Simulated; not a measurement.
# Br2F4C6, a composed functional: a self-consistent calculation at fixed positions

Program: an electronic-structure code (development build), plane waves with its own PAW datasets. The cell is a known structure type with other elements put in, then strained and with its atoms displaced. It was generated, and needn't be a real material.

## Input

Lengths are in Å, energies in eV and positions fractional. Keys for the starting density, mixing and convergence are left out.

```yaml
crystal:
  lattice:
    - [4.539545, 3.802284, -0.170835]
    - [4.643261, -3.924427, 0.019839]
    - [0.77736, 0.116532, -5.025303]
  atoms:
    - { symbol: Br, position: [0.234543, 0.228804, 0.373839] }
    - { symbol: Br, position: [0.764354, 0.761886, 0.612712] }
    - { symbol: F, position: [0.802363, 0.40179, 0.174046] }
    - { symbol: F, position: [0.603508, 0.216082, 0.836207] }
    - { symbol: F, position: [0.198217, 0.581488, 0.849198] }
    - { symbol: F, position: [0.407964, 0.794116, 0.176894] }
    - { symbol: C, position: [0.080166, 0.122542, 0.180132] }
    - { symbol: C, position: [0.891383, 0.880357, 0.814389] }
    - { symbol: C, position: [0.906359, 0.21934, 0.083144] }
    - { symbol: C, position: [0.806837, 0.10709, 0.898459] }
    - { symbol: C, position: [0.09556, 0.809024, 0.919451] }
    - { symbol: C, position: [0.221482, 0.907291, 0.086931] }
kpoints:
  mp_grid: { grid: [3, 3, 4], shift: [0.0, 0.0, 0.0] }
magnetization:
  spin_polarized: false
scf:
  occupations: { method: tetrahedron }
  lower_state_search: "off"
hamiltonian:
  pseudopotentials: { kind: paw }
  xc: { exchange: r2scan, correlation: pbesol }
basis:
  ecutwfc: 500
```

## Result

- Free energy: -10350.0924 eV per cell, -862.5077 eV per atom (its zero depends on the PAW datasets)
- Valence electrons: 66
- k-points at the start of the run: 19
- Spin: not polarised

Electrons near each atom are the smooth valence density's integral over a sphere (radii in Å: Br 1.40, F 0.96, C 1.06). The spheres may overlap, only waves up to 11 Å⁻¹ are summed, and the values aren't ionic charges.

| Atom | Electrons |
|---|---|
| Br 1 | 6.59 |
| Br 2 | 6.62 |
| F 3 | 6.98 |
| F 4 | 6.88 |
| F 5 | 6.78 |
| F 6 | 6.88 |
| C 7 | 5.01 |
| C 8 | 4.81 |
| C 9 | 5.64 |
| C 10 | 4.86 |
| C 11 | 4.62 |
| C 12 | 4.89 |

Long-wave Fourier components of the smooth valence density, as its integral over the cell times exp(-iG·r), in electrons:

| h k l | d, Å | Re | Im |
|---|---|---|---|
| 0 1 0 | 5.974 | 5.56 | -1.14 |
| 1 0 0 | 5.774 | 7.53 | 0.57 |
| 0 0 1 | 5.007 | 18.8 | -0.75 |
| 1 1 0 | 4.524 | 8.81 | -1.34 |
| 1 0 1 | 4.091 | -2.46 | -0.47 |
| 0 1 1 | 3.984 | -3.06 | -1.01 |
| 1 -1 0 | 3.859 | -8.10 | 0.91 |
| 0 1 -1 | 3.706 | 6.84 | -0.69 |
| 1 1 1 | 3.683 | -11.9 | 0.66 |
| 1 0 -1 | 3.535 | 8.90 | -0.81 |
| 1 -1 1 | 3.134 | -12.2 | 1.47 |
| 1 1 -1 | 3.104 | 39.7 | 0.06 |
| 0 2 0 | 2.987 | -12.0 | 1.20 |
| 1 -1 -1 | 2.985 | -13.3 | -0.27 |

This state isn't known to be the ground state.
